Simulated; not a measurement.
# TaAl3, HSE06: a self-consistent calculation at fixed positions

Program: an electronic-structure code (development build), plane waves with its own PAW datasets. The cell is strained, with displaced atoms. It was generated, and needn't be a real material.

## Input

Lengths are in Å, energies in eV and positions fractional. Keys for the starting density, mixing and convergence are left out.

```yaml
crystal:
  lattice:
    - [0.011617, 3.945037, -0.016188]
    - [3.957809, 0.011617, -0.001386]
    - [1.986253, 1.996323, -4.390502]
  atoms:
    - { symbol: Ta, position: [0.490068, 0.506249, 0.006734] }
    - { symbol: Al, position: [0.988467, 0.004071, 0.996624] }
    - { symbol: Al, position: [0.759767, 0.227442, 0.505639] }
    - { symbol: Al, position: [0.248875, 0.75474, 0.491155] }
kpoints:
  mp_grid: { grid: [3, 3, 3], shift: [0, 0, 0] }
magnetization:
  spin_polarized: false
scf:
  occupations: { method: fermi_dirac, width: 0.017 }
hamiltonian:
  pseudopotentials: { kind: paw }
  xc: hse06
basis:
  ecutwfc: 420
```

## Result

The hybrid ran on the mesh above. Its free energy and density were then corrected to a 5×5×4 mesh, by adding the change that a PBE run showed between the two meshes.

- Free energy: -11547.5655 eV per cell, -2886.8914 eV per atom (its zero depends on the PAW datasets)
- Valence electrons: 22
- k-points at the start of the run: 14
- Spin: not polarised

Electrons near each atom are the smooth valence density's integral over a sphere (radii in Å: Ta 1.40, Al 1.40). The spheres may overlap, only waves up to 11 Å⁻¹ are summed, and the values aren't ionic charges.

| Atom | Electrons |
|---|---|
| Ta 1 | 11.15 |
| Al 2 | 2.22 |
| Al 3 | 2.18 |
| Al 4 | 2.18 |

Long-wave Fourier components of the smooth valence density, as its integral over the cell times exp(-iG·r), in electrons:

| h k l | d, Å | Re | Im |
|---|---|---|---|
| 0 0 1 | 4.382 | 7.78 | -0.40 |
| 1 0 1 | 3.608 | -7.20 | -0.06 |
| 0 1 1 | 3.608 | -7.09 | 0.66 |
| 0 1 0 | 3.606 | -6.85 | 0.31 |
| 1 0 0 | 3.586 | -6.92 | -0.43 |
| 1 1 1 | 2.802 | 5.62 | -0.12 |
| 1 -1 0 | 2.786 | 5.57 | 0.72 |
| 1 1 2 | 2.368 | 4.74 | -0.27 |
| 1 0 2 | 2.357 | -4.40 | 0.12 |
| 1 -1 1 | 2.357 | 4.63 | 0.26 |
| 1 1 0 | 2.354 | 4.64 | 0.11 |
| 0 1 2 | 2.351 | -4.36 | 0.55 |
| 0 1 -1 | 2.349 | -4.43 | -0.02 |
| 1 -1 -1 | 2.345 | 4.52 | 0.64 |

This state isn't known to be the ground state.
